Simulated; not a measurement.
# InBa2Cl6Na, a composed functional: a self-consistent calculation at fixed positions

Program: an electronic-structure code (development build), plane waves with its own PAW datasets. The cell is a known structure type with other elements put in, at an estimated volume, with no exact symmetry. It was generated, and needn't be a real material.

## Input

Lengths are in Å, energies in eV and positions fractional. Keys for the starting density, mixing and convergence are left out.

```yaml
crystal:
  lattice:
    - [0.0423921, 5.15804173, 4.99535865]
    - [4.97885093, 0.06623902, 4.97151074]
    - [5.00244514, 5.15778903, 0.0426448]
  atoms:
    - { symbol: In, position: [0.510423, 0.485835, 0.513062] }
    - { symbol: Ba, position: [0.280731, 0.234749, 0.239724] }
    - { symbol: Ba, position: [0.746634, 0.7472, 0.753251] }
    - { symbol: Cl, position: [0.746821, 0.255697, 0.263108] }
    - { symbol: Cl, position: [0.262015, 0.734613, 0.24606] }
    - { symbol: Cl, position: [0.274677, 0.74395, 0.742038] }
    - { symbol: Cl, position: [0.71394, 0.283712, 0.740376] }
    - { symbol: Cl, position: [0.259391, 0.250996, 0.755207] }
    - { symbol: Cl, position: [0.736449, 0.739983, 0.260532] }
    - { symbol: Na, position: [0.016111, 0.012501, 0.980211] }
kpoints:
  mp_grid: { grid: [3, 3, 3], shift: [0.5, 0.0, 0.0] }
magnetization:
  spin_polarized: false
scf:
  occupations: { method: fermi_dirac, width: 0.0132 }
  lower_state_search: "off"
hamiltonian:
  pseudopotentials: { kind: paw }
  xc: { exchange: rpbe, correlation: pbe }
basis:
  ecutwfc: 420
```

## Result

- Free energy: -25525.5672 eV per cell, -2552.5567 eV per atom (its zero depends on the PAW datasets)
- Energy extrapolated to zero smearing: -25525.5655 eV per cell
- Valence electrons: 84
- k-points at the start of the run: 14
- Spin: not polarised

Electrons near each atom are the smooth valence density's integral over a sphere (radii in Å: In 1.40, Ba 1.40, Cl 1.28, Na 1.40). The spheres may overlap, only waves up to 11 Å⁻¹ are summed, and the values aren't ionic charges.

| Atom | Electrons |
|---|---|
| In 1 | 11.99 |
| Ba 2 | 7.33 |
| Ba 3 | 7.33 |
| Cl 4 | 6.33 |
| Cl 5 | 6.27 |
| Cl 6 | 6.33 |
| Cl 7 | 6.41 |
| Cl 8 | 6.35 |
| Cl 9 | 6.33 |
| Na 10 | 8.54 |

Long-wave Fourier components of the smooth valence density, as its integral over the cell times exp(-iG·r), in electrons:

| h k l | d, Å | Re | Im |
|---|---|---|---|
| 1 1 1 | 5.851 | -3.86 | 0.13 |
| 1 0 0 | 5.786 | -8.00 | -0.13 |
| 0 0 1 | 5.785 | -3.40 | 1.84 |
| 0 1 0 | 5.750 | -4.86 | -1.39 |
| 1 0 1 | 5.124 | 16.6 | -3.16 |
| 0 1 1 | 4.969 | 16.6 | -0.81 |
| 1 1 0 | 4.962 | 16.5 | -1.77 |
| 1 1 2 | 3.591 | 16.0 | -1.11 |
| 2 1 1 | 3.588 | 15.9 | -5.55 |
| 1 -1 0 | 3.544 | 16.1 | -3.36 |
| 0 1 -1 | 3.541 | 15.8 | 0.65 |
| 1 2 1 | 3.518 | 15.6 | 0.32 |
| 1 0 -1 | 3.505 | 15.4 | -2.19 |
| 2 1 2 | 3.096 | -1.22 | 1.66 |

This state isn't known to be the ground state.
